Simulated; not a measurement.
# Pd3In3La3, PBEsol: a self-consistent calculation at fixed positions

Program: an electronic-structure code (development build), plane waves with its own PAW datasets. The cell is a known structure type with other elements put in, at an estimated volume. It was generated, and needn't be a real material.

## Input

Lengths are in Å, energies in eV and positions fractional. Keys for the starting density, mixing and convergence are left out.

```yaml
crystal:
  lattice:
    - [3.970133, 6.876468, 0.0]
    - [-3.970133, 6.876468, 0.0]
    - [0.0, 0.0, 3.844081]
  atoms:
    - { symbol: Pd, position: [0.0, 0.0, 0.5] }
    - { symbol: In, position: [0.245, 0.755, 0.0] }
    - { symbol: In, position: [0.755, 0.0, 0.0] }
    - { symbol: In, position: [0.0, 0.245, 0.0] }
    - { symbol: Pd, position: [0.3333, 0.3334, 0.0] }
    - { symbol: Pd, position: [0.6667, 0.6666, 0.0] }
    - { symbol: La, position: [0.585, 0.415, 0.5] }
    - { symbol: La, position: [0.415, 0.0, 0.5] }
    - { symbol: La, position: [0.0, 0.585, 0.5] }
kpoints:
  mp_grid: { grid: [3, 3, 5], shift: [0.0, 0.0, 0.0] }
magnetization:
  spin_polarized: false
scf:
  occupations: { method: fermi_dirac, width: 0.0939 }
  lower_state_search: "off"
hamiltonian:
  pseudopotentials: { kind: paw }
  xc: pbesol
basis:
  ecutwfc: 420
```

## Result

- Free energy: -55787.2273 eV per cell, -6198.5808 eV per atom (its zero depends on the PAW datasets)
- Energy extrapolated to zero smearing: -55787.1401 eV per cell
- Valence electrons: 126
- k-points at the start of the run: 12
- Spin: not polarised

Electrons near each atom are the smooth valence density's integral over a sphere (radii in Å: Pd 1.40, In 1.40, La 1.40). The spheres may overlap, only waves up to 11 Å⁻¹ are summed, and the values aren't ionic charges.

| Atom | Electrons |
|---|---|
| Pd 1 | 17.41 |
| In 2 | 11.58 |
| In 3 | 11.58 |
| In 4 | 11.58 |
| Pd 5 | 17.31 |
| Pd 6 | 17.31 |
| La 7 | 8.25 |
| La 8 | 8.25 |
| La 9 | 8.25 |

Long-wave Fourier components of the smooth valence density, as its integral over the cell times exp(-iG·r), in electrons:

| h k l | d, Å | Re | Im |
|---|---|---|---|
| 0 1 0 | 6.877 | 5.87 | 0.00 |
| 1 1 0 | 6.877 | 5.89 | 0.00 |
| 1 0 0 | 6.877 | 5.89 | 0.00 |
| 1 2 0 | 3.970 | 25.7 | 6.88 |
| 1 -1 0 | 3.970 | 25.7 | 6.88 |
| 2 1 0 | 3.970 | 25.7 | -6.88 |
| 0 0 1 | 3.844 | 24.0 | 0.00 |
| 0 2 0 | 3.438 | 1.26 | 0.00 |
| 2 2 0 | 3.438 | 1.23 | 0.00 |
| 2 0 0 | 3.438 | 1.23 | 0.00 |
| 0 1 1 | 3.355 | -13.2 | 0.00 |
| 0 1 -1 | 3.355 | -13.2 | 0.00 |
| 1 0 1 | 3.355 | -13.1 | 0.00 |
| 1 0 -1 | 3.355 | -13.1 | 0.00 |

This state isn't known to be the ground state.
